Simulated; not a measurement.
# Li6Sm2Sn4, PBE +U: a self-consistent calculation at fixed positions

Program: an electronic-structure code (development build), plane waves with its own PAW datasets. The cell is a known structure type with other elements put in, at an estimated volume. It was generated, and needn't be a real material.

## Input

Lengths are in Å, energies in eV and positions fractional. Keys for the starting density, mixing and convergence are left out.

```yaml
crystal:
  lattice:
    - [0.0, 7.90037264, 0.0]
    - [4.56128678, 0.0, 0.0]
    - [0.0, 0.0, 7.23781687]
  atoms:
    - { symbol: Li, position: [0.33335, 0.99995, 0.648] }
    - { symbol: Li, position: [0.83335, 0.49995, 0.648] }
    - { symbol: Li, position: [0.16665, 0.50005, 0.352] }
    - { symbol: Li, position: [0.66665, 5.0e-05, 0.352] }
    - { symbol: Li, position: [0.0, 0.0, 0.5] }
    - { symbol: Li, position: [0.5, 0.5, 0.5] }
    - { symbol: Sm, position: [0.0, 0.0, 0.0] }
    - { symbol: Sm, position: [0.5, 0.5, 0.0] }
    - { symbol: Sn, position: [0.33335, 0.99995, 0.24792] }
    - { symbol: Sn, position: [0.83335, 0.49995, 0.24792] }
    - { symbol: Sn, position: [0.16665, 0.50005, 0.75208] }
    - { symbol: Sn, position: [0.66665, 5.0e-05, 0.75208] }
kpoints:
  mp_grid: { grid: [3, 4, 3], shift: [0.0, 0.0, 0.5] }
magnetization:
  spin_polarized: true
scf:
  occupations: { method: gaussian, width: 0.0173 }
hamiltonian:
  pseudopotentials: { kind: paw }
  xc: pbe
  hubbard:
    projectors: all-electron-ortho-atomic
    sites: [{ species: Sm, l: f, u_eff: 6.71 }]
basis:
  ecutwfc: 420
```

## Result

- Free energy: -41817.0596 eV per cell, -3484.7550 eV per atom (its zero depends on the PAW datasets)
- Energy extrapolated to zero smearing: -41817.0589 eV per cell
- Valence electrons: 106
- k-points at the start of the run: 19
- Spin: collinear
- Total spin moment of the cell: about 12.9 μB

Electrons near each atom are the smooth valence density's integral over a sphere (radii in Å: Li 1.40, Sm 1.40, Sn 1.40). The spheres may overlap, only waves up to 11 Å⁻¹ are summed, and the values aren't ionic charges. The spin moments are the program's own, from other spheres that don't overlap.

| Atom | Electrons | Spin moment, μB |
|---|---|---|
| Li 1 | 2.81 | 0.01 |
| Li 2 | 2.81 | 0.01 |
| Li 3 | 2.81 | 0.01 |
| Li 4 | 2.81 | 0.01 |
| Li 5 | 2.61 | -0.01 |
| Li 6 | 2.61 | -0.01 |
| Sm 7 | 13.88 | 5.91 |
| Sm 8 | 13.88 | 5.91 |
| Sn 9 | 12.31 | 0.05 |
| Sn 10 | 12.31 | 0.05 |
| Sn 11 | 12.31 | 0.05 |
| Sn 12 | 12.31 | 0.05 |

Long-wave Fourier components of the smooth valence density, as its integral over the cell times exp(-iG·r), in electrons:

| h k l | d, Å | Re | Im |
|---|---|---|---|
| 0 0 1 | 7.238 | 17.1 | 0.00 |
| 1 1 0 | 3.950 | 1.91 | 0.00 |
| 1 -1 0 | 3.950 | 1.88 | 0.00 |
| 2 0 0 | 3.950 | 1.89 | 0.00 |
| 0 0 2 | 3.619 | -15.4 | 0.00 |
| 1 1 1 | 3.467 | -7.97 | 0.00 |
| 1 1 -1 | 3.467 | 44.2 | 0.00 |
| 1 -1 1 | 3.467 | -7.96 | 0.00 |
| 1 -1 -1 | 3.467 | 44.2 | 0.00 |
| 2 0 1 | 3.467 | 44.2 | 0.00 |
| 2 0 -1 | 3.467 | -8.01 | 0.00 |
| 1 1 2 | 2.668 | 28.1 | 0.00 |
| 1 1 -2 | 2.668 | 41.2 | 0.00 |
| 1 -1 2 | 2.668 | 28.2 | 0.00 |

This state isn't known to be the ground state. An open f shell has many self-consistent states, and a run often ends in a higher one.
